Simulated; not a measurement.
# As6V8, r2SCAN: a self-consistent calculation at fixed positions

Program: an electronic-structure code (development build), plane waves with its own PAW datasets. The cell is disordered. It was generated, and needn't be a real material.

## Input

Lengths are in Å, energies in eV and positions fractional. Keys for the starting density, mixing and convergence are left out.

```yaml
crystal:
  lattice:
    - [6.460816, -0.891789, 0.515124]
    - [-1.154754, 6.160911, -0.28461]
    - [-1.060093, 0.133099, 5.980588]
  atoms:
    - { symbol: As, position: [0.890902, 0.598766, 0.511974] }
    - { symbol: As, position: [0.579424, 0.638418, 0.313049] }
    - { symbol: V, position: [0.201583, 0.764213, 0.223421] }
    - { symbol: As, position: [0.871167, 0.912298, 0.174634] }
    - { symbol: As, position: [0.708071, 0.99658, 0.502729] }
    - { symbol: V, position: [0.978425, 0.289058, 0.769878] }
    - { symbol: V, position: [0.561558, 0.304319, 0.642705] }
    - { symbol: V, position: [0.504766, 0.952169, 0.930725] }
    - { symbol: V, position: [0.026486, 0.316437, 0.323954] }
    - { symbol: V, position: [0.333249, 0.607311, 0.620916] }
    - { symbol: As, position: [0.726128, 0.69938, 0.846791] }
    - { symbol: As, position: [0.741147, 0.378703, 0.038784] }
    - { symbol: V, position: [0.154138, 0.991986, 0.593121] }
    - { symbol: V, position: [0.384631, 0.224994, 0.208271] }
kpoints:
  mp_grid: { grid: [3, 3, 3], shift: [0.0, 0.0, 0.5] }
magnetization:
  spin_polarized: false
scf:
  occupations: { method: fermi_dirac }
  lower_state_search: "off"
hamiltonian:
  pseudopotentials: { kind: paw }
  xc: r2scan
basis:
  ecutwfc: 500
```

## Result

- Free energy: -52516.0204 eV per cell, -3751.1443 eV per atom (its zero depends on the PAW datasets)
- Energy extrapolated to zero smearing: -52515.7506 eV per cell
- Valence electrons: 194
- k-points at the start of the run: 14
- Spin: not polarised

Electrons near each atom are the smooth valence density's integral over a sphere (radii in Å: As 1.40, V 1.40). The spheres may overlap, only waves up to 11 Å⁻¹ are summed, and the values aren't ionic charges.

| Atom | Electrons |
|---|---|
| As 1 | 14.56 |
| As 2 | 14.61 |
| V 3 | 12.00 |
| As 4 | 14.53 |
| As 5 | 14.37 |
| V 6 | 12.08 |
| V 7 | 12.28 |
| V 8 | 12.08 |
| V 9 | 12.25 |
| V 10 | 12.09 |
| As 11 | 14.52 |
| As 12 | 14.52 |
| V 13 | 11.97 |
| V 14 | 12.02 |

Long-wave Fourier components of the smooth valence density, as the integral over the cell of the density times exp(-iG·r), in electrons:

| h k l | d, Å | Re | Im |
|---|---|---|---|
| 1 0 0 | 6.169 | -2.22 | 30.3 |
| 0 0 1 | 6.045 | -18.7 | -8.43 |
| 0 1 0 | 5.945 | -3.62 | 7.47 |
| 1 -1 0 | 5.190 | 4.38 | -2.51 |
| 1 0 -1 | 4.551 | -3.29 | 15.2 |
| 0 1 -1 | 4.289 | -0.31 | -0.56 |
| 0 1 1 | 4.189 | 10.6 | -6.76 |
| 1 0 1 | 4.116 | -15.0 | 4.92 |
| 1 -1 -1 | 4.068 | -3.57 | 2.09 |
| 1 -1 1 | 3.819 | -6.10 | -16.0 |
| 1 1 0 | 3.727 | -4.31 | -11.7 |
| 1 1 -1 | 3.284 | -12.7 | -6.08 |
| 2 -1 0 | 3.186 | -4.21 | 19.1 |
| 1 -2 0 | 3.092 | 7.92 | -6.26 |

This state isn't known to be the ground state.
